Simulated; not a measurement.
# GaNb4S8, RPBE: a self-consistent calculation at fixed positions

Program: an electronic-structure code (development build), plane waves with its own PAW datasets. The cell is strained, with displaced atoms. It was generated, and needn't be a real material.

## Input

Lengths are in Å, energies in eV and positions fractional. Keys for the starting density, mixing and convergence are left out.

```yaml
crystal:
  lattice:
    - [0.018575, 4.925128, 4.88218]
    - [4.959418, -0.024293, 4.925047]
    - [4.91579, 4.924367, 0.019335]
  atoms:
    - { symbol: Ga, position: [0.000372, 0.994133, 0.001294] }
    - { symbol: Nb, position: [0.607047, 0.609558, 0.61891] }
    - { symbol: Nb, position: [0.201165, 0.603512, 0.593572] }
    - { symbol: Nb, position: [0.614904, 0.611243, 0.175134] }
    - { symbol: Nb, position: [0.606966, 0.181585, 0.594176] }
    - { symbol: S, position: [0.359785, 0.37436, 0.36187] }
    - { symbol: S, position: [0.898456, 0.359688, 0.381213] }
    - { symbol: S, position: [0.365401, 0.381003, 0.904074] }
    - { symbol: S, position: [0.366223, 0.897263, 0.379908] }
    - { symbol: S, position: [0.869576, 0.867656, 0.864111] }
    - { symbol: S, position: [0.394954, 0.883841, 0.869516] }
    - { symbol: S, position: [0.873659, 0.852819, 0.396206] }
    - { symbol: S, position: [0.860838, 0.379725, 0.881523] }
kpoints:
  mp_grid: { grid: [3, 3, 3], shift: [0.0, 0.0, 0.5] }
magnetization:
  spin_polarized: false
scf:
  occupations: { method: fermi_dirac }
  lower_state_search: "off"
hamiltonian:
  pseudopotentials: { kind: paw }
  xc: rpbe
basis:
  ecutwfc: 420
```

## Result

- Free energy: -29281.5793 eV per cell, -2252.4292 eV per atom (its zero depends on the PAW datasets)
- Energy extrapolated to zero smearing: -29281.4918 eV per cell
- Valence electrons: 113
- k-points at the start of the run: 14
- Spin: not polarised

Electrons near each atom are the smooth valence density's integral over a sphere (radii in Å: Ga 1.40, Nb 1.40, S 1.32). The spheres may overlap, only waves up to 11 Å⁻¹ are summed, and the values aren't ionic charges.

| Atom | Electrons |
|---|---|
| Ga 1 | 12.49 |
| Nb 2 | 11.59 |
| Nb 3 | 11.67 |
| Nb 4 | 11.52 |
| Nb 5 | 11.53 |
| S 6 | 5.59 |
| S 7 | 5.57 |
| S 8 | 5.54 |
| S 9 | 5.61 |
| S 10 | 5.52 |
| S 11 | 5.55 |
| S 12 | 5.54 |
| S 13 | 5.52 |

Long-wave Fourier components of the smooth valence density, as the integral over the cell of the density times exp(-iG·r), in electrons:

| h k l | d, Å | Re | Im |
|---|---|---|---|
| 0 1 0 | 5.723 | -8.89 | 10.4 |
| 1 1 1 | 5.686 | -7.19 | -9.15 |
| 1 0 0 | 5.657 | -9.57 | 9.59 |
| 0 0 1 | 5.656 | -9.18 | 9.28 |
| 1 0 1 | 4.937 | 17.0 | -0.09 |
| 0 1 1 | 4.928 | 16.5 | 0.68 |
| 1 1 0 | 4.894 | 17.7 | -0.12 |
| 1 -1 0 | 3.497 | 12.1 | 0.71 |
| 1 2 1 | 3.495 | 10.7 | -0.82 |
| 0 1 -1 | 3.484 | 11.5 | 0.20 |
| 1 1 2 | 3.479 | 11.0 | 1.74 |
| 2 1 1 | 3.467 | 11.8 | 1.85 |
| 1 0 -1 | 3.451 | 12.0 | 2.29 |
| 0 2 1 | 2.986 | 16.3 | 11.2 |

This state isn't known to be the ground state.
